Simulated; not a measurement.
# Se4SnCdCu2, r2SCAN: a self-consistent calculation at fixed positions

Program: an electronic-structure code (development build), plane waves with its own PAW datasets. The cell is strained, with displaced atoms. It was generated, and needn't be a real material.

## Input

Lengths are in Å, energies in eV and positions fractional. Keys for the starting density, mixing and convergence are left out.

```yaml
crystal:
  lattice:
    - [0.107088, 5.604472, -0.227004]
    - [5.901856, 0.107088, 0.145315]
    - [2.86244, 3.077657, -5.83121]
  atoms:
    - { symbol: Se, position: [0.371589, 0.40496, 0.725728] }
    - { symbol: Se, position: [0.619817, 0.164872, 0.252518] }
    - { symbol: Se, position: [0.892881, 0.793988, 0.736523] }
    - { symbol: Se, position: [0.198189, 0.636688, 0.239176] }
    - { symbol: Sn, position: [0.487898, 0.53198, 0.968909] }
    - { symbol: Cd, position: [0.052257, 0.997289, 0.972312] }
    - { symbol: Cu, position: [0.701945, 0.226649, 0.545079] }
    - { symbol: Cu, position: [0.343719, 0.77002, 0.498485] }
kpoints:
  mp_grid: { grid: [4, 4, 3], shift: [0.5, 0.0, 0.5] }
magnetization:
  spin_polarized: false
scf:
  occupations: { method: fermi_dirac, width: 0.0194 }
  lower_state_search: "off"
hamiltonian:
  pseudopotentials: { kind: paw }
  xc: r2scan
basis:
  ecutwfc: 500
```

## Result

- Free energy: -49482.0868 eV per cell, -6185.2609 eV per atom (its zero depends on the PAW datasets)
- Energy extrapolated to zero smearing: -49482.0868 eV per cell
- Valence electrons: 136
- k-points at the start of the run: 24
- Spin: not polarised

Electrons near each atom are the smooth valence density's integral over a sphere (radii in Å: Se 1.40, Sn 1.40, Cd 1.40, Cu 1.40). The spheres may overlap, only waves up to 11 Å⁻¹ are summed, and the values aren't ionic charges.

| Atom | Electrons |
|---|---|
| Se 1 | 15.46 |
| Se 2 | 15.13 |
| Se 3 | 15.32 |
| Se 4 | 15.37 |
| Sn 5 | 12.78 |
| Cd 6 | 18.69 |
| Cu 7 | 18.45 |
| Cu 8 | 18.81 |

Long-wave Fourier components of the smooth valence density, as its integral over the cell times exp(-iG·r), in electrons:

| h k l | d, Å | Re | Im |
|---|---|---|---|
| 0 0 1 | 5.771 | -8.16 | 9.74 |
| 0 1 0 | 5.361 | 1.13 | 6.76 |
| 1 0 1 | 5.196 | 14.5 | -1.64 |
| 0 1 1 | 5.143 | -0.38 | -1.35 |
| 1 0 0 | 4.879 | -13.8 | -9.00 |
| 1 1 1 | 4.139 | -3.07 | -8.13 |
| 1 -1 0 | 3.976 | -7.53 | -1.40 |
| 1 -1 1 | 3.424 | 53.8 | 36.8 |
| 1 1 2 | 3.401 | 50.6 | -52.7 |
| 1 1 0 | 3.327 | 53.3 | 34.7 |
| 0 1 -1 | 3.300 | 4.11 | 5.35 |
| 1 0 2 | 3.295 | 2.66 | 2.13 |
| 0 1 2 | 3.148 | 9.08 | 4.66 |
| 1 -1 -1 | 3.142 | 38.7 | -47.2 |

This state isn't known to be the ground state.
